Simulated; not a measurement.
# WBa2ZnO6, a composed functional: a self-consistent calculation at fixed positions

Program: an electronic-structure code (development build), plane waves with its own PAW datasets. The cell is strained, with displaced atoms. It was generated, and needn't be a real material.

## Input

Lengths are in Å, energies in eV and positions fractional. Keys for the starting density, mixing and convergence are left out.

```yaml
crystal:
  lattice:
    - [0.149417, 4.01628, 4.140401]
    - [4.052579, 0.022757, 4.267061]
    - [4.040595, 4.130956, 0.034741]
  atoms:
    - { symbol: W, position: [0.977696, 0.96101, 0.036314] }
    - { symbol: Ba, position: [0.293314, 0.155401, 0.244048] }
    - { symbol: Ba, position: [0.722261, 0.745195, 0.808055] }
    - { symbol: Zn, position: [0.511124, 0.485805, 0.475855] }
    - { symbol: O, position: [0.785514, 0.225046, 0.209148] }
    - { symbol: O, position: [0.247023, 0.739058, 0.258671] }
    - { symbol: O, position: [0.216041, 0.704053, 0.791438] }
    - { symbol: O, position: [0.769578, 0.261791, 0.735335] }
    - { symbol: O, position: [0.173905, 0.216767, 0.797504] }
    - { symbol: O, position: [0.74439, 0.780856, 0.21855] }
kpoints:
  mp_grid: { grid: [4, 4, 4], shift: [0.0, 0.5, 0.0] }
magnetization:
  spin_polarized: false
scf:
  occupations: { method: fermi_dirac }
  lower_state_search: "off"
hamiltonian:
  pseudopotentials: { kind: paw }
  xc: { exchange: rpbe, correlation: none }
basis:
  ecutwfc: 420
```

## Result

- Free energy: -28686.2968 eV per cell, -2868.6297 eV per atom (its zero depends on the PAW datasets)
- Energy extrapolated to zero smearing: -28686.2968 eV per cell
- Valence electrons: 82
- k-points at the start of the run: 32
- Spin: not polarised

Electrons near each atom are the smooth valence density's integral over a sphere (radii in Å: W 1.40, Ba 1.40, Zn 1.40, O 0.95). The spheres may overlap, only waves up to 11 Å⁻¹ are summed, and the values aren't ionic charges.

| Atom | Electrons |
|---|---|
| W 1 | 13.89 |
| Ba 2 | 7.53 |
| Ba 3 | 7.47 |
| Zn 4 | 11.45 |
| O 5 | 5.88 |
| O 6 | 5.78 |
| O 7 | 5.72 |
| O 8 | 5.68 |
| O 9 | 5.76 |
| O 10 | 5.97 |

Long-wave Fourier components of the smooth valence density, as its integral over the cell times exp(-iG·r), in electrons:

| h k l | d, Å | Re | Im |
|---|---|---|---|
| 1 1 1 | 4.782 | -0.67 | -0.08 |
| 0 1 0 | 4.739 | 3.87 | 2.36 |
| 0 0 1 | 4.726 | 7.10 | -4.13 |
| 1 0 0 | 4.549 | 2.72 | 2.60 |
| 1 1 0 | 4.183 | 18.9 | -0.03 |
| 1 0 1 | 4.060 | 18.5 | 4.64 |
| 0 1 1 | 3.968 | 20.0 | -1.45 |
| 0 1 -1 | 2.948 | 11.7 | 7.39 |
| 1 2 1 | 2.938 | 12.3 | 1.14 |
| 1 1 2 | 2.888 | 11.8 | 1.51 |
| 2 1 1 | 2.880 | 13.4 | 2.01 |
| 1 0 -1 | 2.823 | 13.1 | -1.71 |
| 1 -1 0 | 2.789 | 10.8 | 0.67 |
| 1 2 0 | 2.540 | -12.9 | -0.57 |

This state isn't known to be the ground state.
